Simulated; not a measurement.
# Pd4As4Se4, a composed functional: a self-consistent calculation at fixed positions

Program: an electronic-structure code (development build), plane waves with its own PAW datasets. The cell is strained, with displaced atoms. It was generated, and needn't be a real material.

## Input

Lengths are in Å, energies in eV and positions fractional. Keys for the starting density, mixing and convergence are left out.

```yaml
crystal:
  lattice:
    - [5.956598, 0.009138, -0.012524]
    - [0.009138, 6.11374, 0.003386]
    - [-0.012524, 0.003386, 6.12345]
  atoms:
    - { symbol: Pd, position: [0.031806, 0.000928, 0.972303] }
    - { symbol: Pd, position: [0.478712, 0.041355, 0.476964] }
    - { symbol: Pd, position: [0.555356, 0.497498, 0.020683] }
    - { symbol: Pd, position: [0.983923, 0.439439, 0.542259] }
    - { symbol: As, position: [0.623715, 0.581944, 0.594845] }
    - { symbol: As, position: [0.887074, 0.405299, 0.146709] }
    - { symbol: As, position: [0.159268, 0.849508, 0.392272] }
    - { symbol: As, position: [0.379945, 0.075365, 0.915801] }
    - { symbol: Se, position: [0.394843, 0.43397, 0.371923] }
    - { symbol: Se, position: [0.056025, 0.629414, 0.864394] }
    - { symbol: Se, position: [0.916626, 0.09319, 0.620919] }
    - { symbol: Se, position: [0.606369, 0.915349, 0.111436] }
kpoints:
  mp_grid: { grid: [3, 3, 3], shift: [0.5, 0.0, 0.5] }
magnetization:
  spin_polarized: false
scf:
  occupations: { method: cold, width: 0.0515 }
  lower_state_search: "off"
hamiltonian:
  pseudopotentials: { kind: paw }
  xc: { exchange: r2scan, correlation: pbesol }
basis:
  ecutwfc: 500
```

## Result

- Free energy: -69390.7227 eV per cell, -5782.5602 eV per atom (its zero depends on the PAW datasets)
- Energy extrapolated to zero smearing: -69390.7219 eV per cell
- Valence electrons: 196
- k-points at the start of the run: 14
- Spin: not polarised

Electrons near each atom are the smooth valence density's integral over a sphere (radii in Å: Pd 1.40, As 1.40, Se 1.40). The spheres may overlap, only waves up to 11 Å⁻¹ are summed, and the values aren't ionic charges.

| Atom | Electrons |
|---|---|
| Pd 1 | 17.72 |
| Pd 2 | 17.44 |
| Pd 3 | 17.55 |
| Pd 4 | 17.82 |
| As 5 | 14.39 |
| As 6 | 14.31 |
| As 7 | 14.08 |
| As 8 | 14.71 |
| Se 9 | 15.51 |
| Se 10 | 15.33 |
| Se 11 | 15.47 |
| Se 12 | 15.52 |

Long-wave Fourier components of the smooth valence density, as its integral over the cell times exp(-iG·r), in electrons:

| h k l | d, Å | Re | Im |
|---|---|---|---|
| 0 0 1 | 6.123 | -1.45 | -1.03 |
| 0 1 0 | 6.114 | -1.03 | -2.62 |
| 1 0 0 | 5.957 | 2.02 | 1.75 |
| 0 1 1 | 4.329 | 7.79 | 11.2 |
| 0 1 -1 | 4.324 | 9.10 | 3.24 |
| 1 0 -1 | 4.279 | 1.84 | -15.1 |
| 1 1 0 | 4.273 | 2.33 | -15.4 |
| 1 0 1 | 4.261 | -1.91 | 25.2 |
| 1 -1 0 | 4.260 | -6.25 | -15.3 |
| 1 1 -1 | 3.508 | 0.84 | -0.07 |
| 1 -1 -1 | 3.503 | 7.41 | -14.2 |
| 1 1 1 | 3.501 | 3.27 | -1.30 |
| 1 -1 1 | 3.491 | 14.3 | -5.20 |
| 0 0 2 | 3.062 | 52.8 | -1.97 |

This state isn't known to be the ground state.
